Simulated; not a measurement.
# Fe4O4Cl4, r2SCAN: a self-consistent calculation at fixed positions

Program: an electronic-structure code (development build), plane waves with its own PAW datasets. The cell matches entry 9009191 of the Crystallography Open Database, at 1.009 times its volume per atom.

## Input

Lengths are in Å, energies in eV and positions fractional. Keys for the starting density, mixing and convergence are left out.

```yaml
crystal:
  lattice:
    - [3.76138641, 0.0, 0.0]
    - [0.0, 3.31002004, 0.0]
    - [0.0, 0.0, 15.34645655]
  atoms:
    - { symbol: Fe, position: [0.0, 0.5, 0.0485], spin: 4.0 }
    - { symbol: Fe, position: [0.0, 0.5, 0.5485], spin: 4.0 }
    - { symbol: Fe, position: [0.5, 0.0, 0.4515], spin: 4.0 }
    - { symbol: Fe, position: [0.5, 0.0, 0.9515], spin: 4.0 }
    - { symbol: O, position: [0.0, 0.0, 0.4585] }
    - { symbol: O, position: [0.0, 0.0, 0.9585] }
    - { symbol: O, position: [0.5, 0.5, 0.0415] }
    - { symbol: O, position: [0.5, 0.5, 0.5415] }
    - { symbol: Cl, position: [0.0, 0.0, 0.1525] }
    - { symbol: Cl, position: [0.0, 0.0, 0.6525] }
    - { symbol: Cl, position: [0.5, 0.5, 0.3475] }
    - { symbol: Cl, position: [0.5, 0.5, 0.8475] }
kpoints:
  mp_grid: { grid: [5, 5, 2], shift: [0.0, 0.5, 0.5] }
magnetization:
  spin_polarized: true
scf:
  occupations: { method: fermi_dirac }
hamiltonian:
  pseudopotentials: { kind: paw }
  xc: r2scan
basis:
  ecutwfc: 500
```

## Result

- Free energy: -24556.3270 eV per cell, -2046.3606 eV per atom (its zero depends on the PAW datasets)
- Energy extrapolated to zero smearing: -24556.2530 eV per cell
- Valence electrons: 116
- k-points at the start of the run: 9
- Spin: collinear
- Total spin moment of the cell: about 19.2 μB

Electrons near each atom are the smooth valence density's integral over a sphere (radii in Å: Fe 1.40, O 0.95, Cl 1.28). The spheres may overlap, only waves up to 11 Å⁻¹ are summed, and the values aren't ionic charges. The spin moments are the program's own, from other spheres that don't overlap.

| Atom | Electrons | Spin moment, μB |
|---|---|---|
| Fe 1 | 15.96 | 3.66 |
| Fe 2 | 15.96 | 3.66 |
| Fe 3 | 15.96 | 3.66 |
| Fe 4 | 15.96 | 3.66 |
| O 5 | 5.78 | 0.42 |
| O 6 | 5.78 | 0.42 |
| O 7 | 5.78 | 0.42 |
| O 8 | 5.78 | 0.42 |
| Cl 9 | 6.30 | 0.24 |
| Cl 10 | 6.30 | 0.24 |
| Cl 11 | 6.30 | 0.24 |
| Cl 12 | 6.30 | 0.24 |

Long-wave Fourier components of the smooth valence density, as its integral over the cell times exp(-iG·r), in electrons:

| h k l | d, Å | Re | Im |
|---|---|---|---|
| 0 0 2 | 7.673 | 60.1 | 0.00 |
| 0 0 4 | 3.837 | 13.1 | 0.00 |
| 1 0 2 | 3.377 | 0.00 | -32.8 |
| 1 0 -2 | 3.377 | 0.00 | 32.8 |
| 0 1 2 | 3.039 | 0.00 | 21.2 |
| 0 1 -2 | 3.039 | 0.00 | -21.2 |
| 1 0 4 | 2.686 | 0.00 | -17.9 |
| 1 0 -4 | 2.686 | 0.00 | 17.9 |
| 0 0 6 | 2.558 | -1.22 | 0.00 |
| 0 1 4 | 2.506 | 0.00 | 57.7 |
| 0 1 -4 | 2.506 | 0.00 | -57.7 |
| 1 1 0 | 2.485 | -14.1 | 0.00 |
| 1 -1 0 | 2.485 | -14.1 | 0.00 |
| 1 1 2 | 2.364 | -21.6 | 0.00 |

This state isn't known to be the ground state.
